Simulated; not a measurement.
# Pt4Sn4Eu4, LDA: a self-consistent calculation at fixed positions

Program: an electronic-structure code (development build), plane waves with its own PAW datasets. The cell is a known structure type with other elements put in, then strained and with its atoms displaced. It was generated, and needn't be a real material.

## Input

Lengths are in Å, energies in eV and positions fractional. Keys for the starting density, mixing and convergence are left out.

```yaml
crystal:
  lattice:
    - [7.924084, 0.082791, 0.09263]
    - [0.050917, 4.942529, 0.02907]
    - [0.096106, 0.049042, 8.096716]
  atoms:
    - { symbol: Pt, position: [0.210209, 0.265735, 0.094767] }
    - { symbol: Pt, position: [0.289964, 0.753079, 0.593957] }
    - { symbol: Pt, position: [0.679854, 0.249948, 0.405495] }
    - { symbol: Pt, position: [0.816897, 0.743415, 0.915522] }
    - { symbol: Sn, position: [0.306993, 0.258632, 0.409093] }
    - { symbol: Sn, position: [0.187556, 0.763563, 0.931591] }
    - { symbol: Sn, position: [0.823758, 0.258907, 0.093336] }
    - { symbol: Sn, position: [0.688071, 0.753791, 0.587245] }
    - { symbol: Eu, position: [0.981053, 0.239715, 0.698597] }
    - { symbol: Eu, position: [0.514676, 0.763436, 0.181247] }
    - { symbol: Eu, position: [0.497588, 0.225486, 0.818924] }
    - { symbol: Eu, position: [0.01436, 0.748831, 0.318005] }
kpoints:
  mp_grid: { grid: [3, 4, 3], shift: [0.0, 0.5, 0.5] }
magnetization:
  spin_polarized: false
scf:
  occupations: { method: fermi_dirac, width: 0.087 }
  lower_state_search: "off"
hamiltonian:
  pseudopotentials: { kind: paw }
  xc: lda
basis:
  ecutwfc: 420
```

## Result

- Free energy: -106744.4162 eV per cell, -8895.3680 eV per atom (its zero depends on the PAW datasets)
- Energy extrapolated to zero smearing: -106742.8850 eV per cell
- Valence electrons: 196
- k-points at the start of the run: 18
- Spin: not polarised

Electrons near each atom are the smooth valence density's integral over a sphere (radii in Å: Pt 1.40, Sn 1.40, Eu 1.40). The spheres may overlap, only waves up to 11 Å⁻¹ are summed, and the values aren't ionic charges.

| Atom | Electrons |
|---|---|
| Pt 1 | 16.90 |
| Pt 2 | 16.81 |
| Pt 3 | 16.84 |
| Pt 4 | 16.86 |
| Sn 5 | 12.28 |
| Sn 6 | 12.28 |
| Sn 7 | 12.27 |
| Sn 8 | 12.24 |
| Eu 9 | 14.65 |
| Eu 10 | 14.66 |
| Eu 11 | 14.65 |
| Eu 12 | 14.67 |

Long-wave Fourier components of the smooth valence density, as the integral over the cell of the density times exp(-iG·r), in electrons:

| h k l | d, Å | Re | Im |
|---|---|---|---|
| 0 0 1 | 8.095 | 2.75 | -2.39 |
| 1 0 0 | 7.921 | 0.83 | -0.91 |
| 1 0 1 | 5.729 | 9.22 | 1.89 |
| 1 0 -1 | 5.596 | 13.2 | -2.00 |
| 0 1 0 | 4.941 | 2.12 | 0.22 |
| 0 1 1 | 4.240 | -6.72 | 3.32 |
| 1 1 0 | 4.232 | -1.95 | 3.91 |
| 0 1 -1 | 4.196 | 6.17 | -3.41 |
| 1 -1 0 | 4.154 | -3.39 | -3.60 |
| 0 0 2 | 4.047 | 8.22 | -0.35 |
| 2 0 0 | 3.961 | -22.3 | -1.00 |
| 1 1 1 | 3.785 | -11.3 | -0.03 |
| 1 1 -1 | 3.716 | -15.4 | -3.91 |
| 1 -1 1 | 3.700 | 10.3 | -1.32 |

This state isn't known to be the ground state. Spin polarisation was switched off, and a magnetic state may lie much lower.
